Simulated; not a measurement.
# Bi2V2O8, a composed functional +U: a self-consistent calculation at fixed positions

Program: an electronic-structure code (development build), plane waves with its own PAW datasets. The cell matches entry 9011741 of the Crystallography Open Database, at 1.035 times its volume per atom.

## Input

Lengths are in Å, energies in eV and positions fractional. Keys for the starting density, mixing and convergence are left out.

```yaml
crystal:
  lattice:
    - [-3.69316875, 3.69316875, 3.32956635]
    - [3.69316875, -3.69316875, 3.32956635]
    - [3.69316875, 3.69316875, -3.32956635]
  atoms:
    - { symbol: Bi, position: [0.875, 0.125, 0.75] }
    - { symbol: Bi, position: [0.125, 0.875, 0.25] }
    - { symbol: V, position: [0.625, 0.375, 0.25] }
    - { symbol: V, position: [0.375, 0.625, 0.75] }
    - { symbol: O, position: [0.28, 0.208, 0.072] }
    - { symbol: O, position: [0.208, 0.636, 0.928] }
    - { symbol: O, position: [0.636, 0.208, 0.428] }
    - { symbol: O, position: [0.208, 0.28, 0.572] }
    - { symbol: O, position: [0.72, 0.792, 0.928] }
    - { symbol: O, position: [0.792, 0.72, 0.428] }
    - { symbol: O, position: [0.364, 0.792, 0.572] }
    - { symbol: O, position: [0.792, 0.364, 0.072] }
kpoints:
  mp_grid: { grid: [4, 4, 4], shift: [0.5, 0.5, 0.5] }
magnetization:
  spin_polarized: true
scf:
  occupations: { method: fermi_dirac }
hamiltonian:
  pseudopotentials: { kind: paw }
  xc:
    exchange: { pbe: { weight: 1.0, kappa: 1.267, mu: 0.1929 } }
    correlation: { pbesol: 1.0 }
  hubbard:
    projectors: all-electron-ortho-atomic
    sites: [{ species: V, l: d, u_eff: 1.2 }]
basis:
  ecutwfc: 420
```

## Result

- Free energy: -35116.1942 eV per cell, -2926.3495 eV per atom (its zero depends on the PAW datasets)
- Energy extrapolated to zero smearing: -35116.1942 eV per cell
- Valence electrons: 104
- k-points at the start of the run: 11
- Spin: collinear, with every site's spin moment under 0.01 μB

Electrons near each atom are the smooth valence density's integral over a sphere (radii in Å: Bi 1.40, V 1.40, O 0.95). The spheres may overlap, only waves up to 11 Å⁻¹ are summed, and the values aren't ionic charges.

| Atom | Electrons |
|---|---|
| Bi 1 | 12.42 |
| Bi 2 | 12.42 |
| V 3 | 14.64 |
| V 4 | 14.64 |
| O 5 | 5.69 |
| O 6 | 5.69 |
| O 7 | 5.69 |
| O 8 | 5.69 |
| O 9 | 5.69 |
| O 10 | 5.69 |
| O 11 | 5.69 |
| O 12 | 5.69 |

Long-wave Fourier components of the smooth valence density, as its integral over the cell times exp(-iG·r), in electrons:

| h k l | d, Å | Re | Im |
|---|---|---|---|
| 0 1 0 | 4.946 | -2.58 | 0.00 |
| 0 1 -1 | 4.946 | 2.58 | 0.00 |
| 1 0 0 | 4.946 | -2.58 | 0.00 |
| 1 0 -1 | 4.946 | -2.58 | 0.00 |
| 1 -1 1 | 3.693 | -44.7 | 0.00 |
| 1 -1 -1 | 3.693 | 44.7 | 0.00 |
| 0 1 1 | 2.959 | -10.9 | 0.00 |
| 0 1 -2 | 2.959 | 10.9 | 0.00 |
| 1 0 1 | 2.959 | 10.9 | 0.00 |
| 1 0 -2 | 2.959 | 10.9 | 0.00 |
| 1 -2 0 | 2.959 | 10.9 | 0.00 |
| 1 -2 1 | 2.959 | 10.9 | 0.00 |
| 2 -1 0 | 2.959 | 10.9 | 0.00 |
| 2 -1 -1 | 2.959 | -10.9 | 0.00 |

This state isn't known to be the ground state.
